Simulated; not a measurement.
# Bi2Fe2O6, a composed functional: a self-consistent calculation at fixed positions

Program: an electronic-structure code (development build), plane waves with its own PAW datasets. The cell matches entry 2102914 of the Crystallography Open Database, at 1.012 times its volume per atom.

## Input

Lengths are in Å, energies in eV and positions fractional. Keys for the starting density, mixing and convergence are left out.

```yaml
crystal:
  lattice:
    - [2.81115066, 1.62302302, 4.66597531]
    - [-2.81115066, 1.62302302, 4.66597531]
    - [0.0, -3.24603601, 4.66597531]
  atoms:
    - { symbol: Bi, position: [0.0, 0.0, 0.0] }
    - { symbol: Bi, position: [0.5, 0.5, 0.5] }
    - { symbol: Fe, position: [0.22155, 0.22155, 0.22155] }
    - { symbol: Fe, position: [0.72155, 0.72155, 0.72155] }
    - { symbol: O, position: [0.40199, 0.52229, 0.93589] }
    - { symbol: O, position: [0.93589, 0.40199, 0.52229] }
    - { symbol: O, position: [0.52229, 0.93589, 0.40199] }
    - { symbol: O, position: [0.43589, 0.02229, 0.90199] }
    - { symbol: O, position: [0.02229, 0.90199, 0.43589] }
    - { symbol: O, position: [0.90199, 0.43589, 0.02229] }
kpoints:
  mp_grid: { grid: [4, 4, 4], shift: [0.0, 0.0, 0.0] }
magnetization:
  spin_polarized: false
scf:
  occupations: { method: tetrahedron }
  lower_state_search: "off"
hamiltonian:
  pseudopotentials: { kind: paw }
  xc:
    exchange: { pbe: { weight: 1.0, kappa: 1.018, mu: 0.2339 } }
    correlation: pbe
basis:
  ecutwfc: 420
```

## Result

- Free energy: -37243.8801 eV per cell, -3724.3880 eV per atom (its zero depends on the PAW datasets)
- Valence electrons: 98
- k-points at the start of the run: 13
- Spin: not polarised

Electrons near each atom are the smooth valence density's integral over a sphere (radii in Å: Bi 1.40, Fe 1.40, O 0.95). The spheres may overlap, only waves up to 11 Å⁻¹ are summed, and the values aren't ionic charges.

| Atom | Electrons |
|---|---|
| Bi 1 | 12.60 |
| Bi 2 | 12.60 |
| Fe 3 | 16.00 |
| Fe 4 | 16.00 |
| O 5 | 5.62 |
| O 6 | 5.62 |
| O 7 | 5.62 |
| O 8 | 5.62 |
| O 9 | 5.62 |
| O 10 | 5.62 |

Long-wave Fourier components of the smooth valence density, as its integral over the cell times exp(-iG·r), in electrons:

| h k l | d, Å | Re | Im |
|---|---|---|---|
| 0 1 1 | 3.997 | -10.4 | -15.7 |
| 1 0 1 | 3.997 | -10.4 | -15.7 |
| 1 1 0 | 3.997 | -10.4 | -15.7 |
| 1 1 2 | 2.842 | 26.8 | 8.33 |
| 1 2 1 | 2.842 | 26.8 | 8.33 |
| 2 1 1 | 2.842 | 26.8 | 8.33 |
| 0 1 -1 | 2.811 | 27.0 | 0.00 |
| 1 0 -1 | 2.811 | 27.0 | 0.00 |
| 1 -1 0 | 2.811 | 27.0 | 0.00 |
| 0 1 2 | 2.408 | -8.21 | 6.74 |
| 0 2 1 | 2.408 | 8.21 | -6.74 |
| 2 0 1 | 2.408 | -8.21 | 6.74 |
| 1 0 2 | 2.408 | 8.21 | -6.74 |
| 1 2 0 | 2.408 | -8.21 | 6.74 |

This state isn't known to be the ground state.
